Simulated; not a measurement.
# Lu2Si2Al, r2SCAN: a self-consistent calculation at fixed positions

Program: an electronic-structure code (development build), plane waves with its own PAW datasets. The cell is a known structure type with other elements put in, at an estimated volume, with no exact symmetry. It was generated, and needn't be a real material.

## Input

Lengths are in Å, energies in eV and positions fractional. Keys for the starting density, mixing and convergence are left out.

```yaml
crystal:
  lattice:
    - [-0.02118569, -0.00160473, 4.0187464]
    - [4.16375623, -2.85711339, 1.98822728]
    - [4.18340363, 2.85482609, -2.03279031]
  atoms:
    - { symbol: Lu, position: [0.514804, 0.703365, 0.718888] }
    - { symbol: Lu, position: [0.497708, 0.291677, 0.291814] }
    - { symbol: Si, position: [0.815394, 0.710178, 0.313198] }
    - { symbol: Si, position: [0.226023, 0.284842, 0.705805] }
    - { symbol: Al, position: [0.997412, 0.00532, 0.004419] }
kpoints:
  mp_grid: { grid: [6, 4, 4], shift: [0.0, 0.5, 0.5] }
magnetization:
  spin_polarized: false
scf:
  occupations: { method: fermi_dirac }
  lower_state_search: "off"
hamiltonian:
  pseudopotentials: { kind: paw }
  xc: r2scan
basis:
  ecutwfc: 500
```

## Result

- Free energy: -31309.5983 eV per cell, -6261.9197 eV per atom (its zero depends on the PAW datasets)
- Energy extrapolated to zero smearing: -31309.5680 eV per cell
- Valence electrons: 61
- k-points at the start of the run: 48
- Spin: not polarised

Electrons near each atom are the smooth valence density's integral over a sphere (radii in Å: Lu 1.40, Si 1.40, Al 1.40). The spheres may overlap, only waves up to 11 Å⁻¹ are summed, and the values aren't ionic charges.

| Atom | Electrons |
|---|---|
| Lu 1 | 22.94 |
| Lu 2 | 22.94 |
| Si 3 | 3.58 |
| Si 4 | 3.59 |
| Al 5 | 2.15 |

Long-wave Fourier components of the smooth valence density, as its integral over the cell times exp(-iG·r), in electrons:

| h k l | d, Å | Re | Im |
|---|---|---|---|
| 0 1 0 | 4.714 | -11.1 | -0.25 |
| 0 0 1 | 4.712 | -9.59 | 0.37 |
| 0 1 1 | 4.173 | -29.7 | 0.36 |
| 1 0 -1 | 3.636 | 8.14 | 0.24 |
| 1 1 0 | 3.606 | 5.98 | 0.19 |
| 1 1 -1 | 3.288 | -34.6 | -0.40 |
| 1 0 0 | 3.285 | -34.5 | 1.33 |
| 0 1 -1 | 2.855 | 32.0 | 1.50 |
| 1 0 -2 | 2.593 | 27.9 | 0.77 |
| 1 -1 -1 | 2.593 | 26.8 | -0.57 |
| 1 2 0 | 2.572 | 27.6 | -0.25 |
| 1 1 1 | 2.570 | 28.5 | -1.69 |
| 0 2 1 | 2.502 | 21.4 | -0.06 |
| 0 1 2 | 2.501 | 20.0 | -1.01 |

This state isn't known to be the ground state.
